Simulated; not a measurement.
# Mn4Sc4O8, PBE +U: a self-consistent calculation at fixed positions

Program: an electronic-structure code (development build), plane waves with its own PAW datasets. The cell is a known structure type with other elements put in, at an estimated volume. It was generated, and needn't be a real material.

## Input

Lengths are in Å, energies in eV and positions fractional. Keys for the starting density, mixing and convergence are left out.

```yaml
crystal:
  lattice:
    - [6.459288, 0.0, 0.0]
    - [1.6147724, 2.79704391, 0.0]
    - [0.0, 0.0, 11.45568816]
  atoms:
    - { symbol: Mn, position: [0.3333, 0.6667, 0.25], spin: 4.5 }
    - { symbol: Mn, position: [0.8333, 0.6667, 0.25], spin: 4.5 }
    - { symbol: Mn, position: [0.16665, 0.3333, 0.75], spin: -4.5 }
    - { symbol: Mn, position: [0.66665, 0.3333, 0.75], spin: -4.5 }
    - { symbol: Sc, position: [0.0, 0.0, 0.0] }
    - { symbol: Sc, position: [0.5, 0.0, 0.0] }
    - { symbol: Sc, position: [0.0, 0.0, 0.5] }
    - { symbol: Sc, position: [0.5, 0.0, 0.5] }
    - { symbol: O, position: [0.3333, 0.6667, 0.08943] }
    - { symbol: O, position: [0.8333, 0.6667, 0.08943] }
    - { symbol: O, position: [0.16665, 0.3333, 0.58943] }
    - { symbol: O, position: [0.66665, 0.3333, 0.58943] }
    - { symbol: O, position: [0.3333, 0.6667, 0.41057] }
    - { symbol: O, position: [0.8333, 0.6667, 0.41057] }
    - { symbol: O, position: [0.16665, 0.3334, 0.91057] }
    - { symbol: O, position: [0.66665, 0.3334, 0.91057] }
kpoints:
  mp_grid: { grid: [3, 6, 2], shift: [0.5, 0.0, 0.0] }
magnetization:
  spin_polarized: true
scf:
  occupations: { method: fermi_dirac }
hamiltonian:
  pseudopotentials: { kind: paw }
  xc: pbe
  hubbard:
    projectors: atomic
    sites: [{ species: Mn, l: d, u: 1.93, j: 0.84 }]
basis:
  ecutwfc: 420
```

## Result

- Free energy: -28695.1616 eV per cell, -1793.4476 eV per atom (its zero depends on the PAW datasets)
- Energy extrapolated to zero smearing: -28695.1313 eV per cell
- Valence electrons: 152
- k-points at the start of the run: 20
- Spin: collinear
- Total spin moment of the cell: about 0.0 μB

Electrons near each atom are the smooth valence density's integral over a sphere (radii in Å: Mn 1.40, Sc 1.40, O 0.95). The spheres may overlap, only waves up to 11 Å⁻¹ are summed, and the values aren't ionic charges. The spin moments are the program's own, from other spheres that don't overlap.

| Atom | Electrons | Spin moment, μB |
|---|---|---|
| Mn 1 | 14.77 | 3.14 |
| Mn 2 | 14.77 | 3.14 |
| Mn 3 | 14.77 | -3.14 |
| Mn 4 | 14.77 | -3.14 |
| Sc 5 | 10.01 | 0.00 |
| Sc 6 | 10.01 | 0.00 |
| Sc 7 | 10.01 | 0.00 |
| Sc 8 | 10.01 | 0.00 |
| O 9 | 5.80 | 0.02 |
| O 10 | 5.80 | 0.02 |
| O 11 | 5.80 | -0.02 |
| O 12 | 5.80 | -0.02 |
| O 13 | 5.80 | 0.02 |
| O 14 | 5.80 | 0.02 |
| O 15 | 5.80 | -0.02 |
| O 16 | 5.80 | -0.02 |

Long-wave Fourier components of the smooth valence density, as its integral over the cell times exp(-iG·r), in electrons:

| h k l | d, Å | Re | Im |
|---|---|---|---|
| 0 0 2 | 5.728 | 2.34 | 0.00 |
| 0 0 4 | 2.864 | 43.0 | 0.00 |
| 0 1 0 | 2.797 | -13.2 | 0.00 |
| 2 0 0 | 2.797 | -13.2 | -0.01 |
| 2 1 0 | 2.797 | -13.2 | -0.01 |
| 0 1 1 | 2.717 | 49.1 | 0.00 |
| 0 1 -1 | 2.717 | -49.1 | 0.01 |
| 2 0 1 | 2.717 | 49.1 | 0.02 |
| 2 0 -1 | 2.717 | -49.1 | -0.02 |
| 2 1 1 | 2.717 | -49.1 | -0.01 |
| 2 1 -1 | 2.717 | 49.1 | 0.02 |
| 0 1 2 | 2.513 | 32.8 | 0.00 |
| 0 1 -2 | 2.513 | 32.8 | 0.00 |
| 2 0 2 | 2.513 | 32.8 | 0.00 |

This state isn't known to be the ground state.
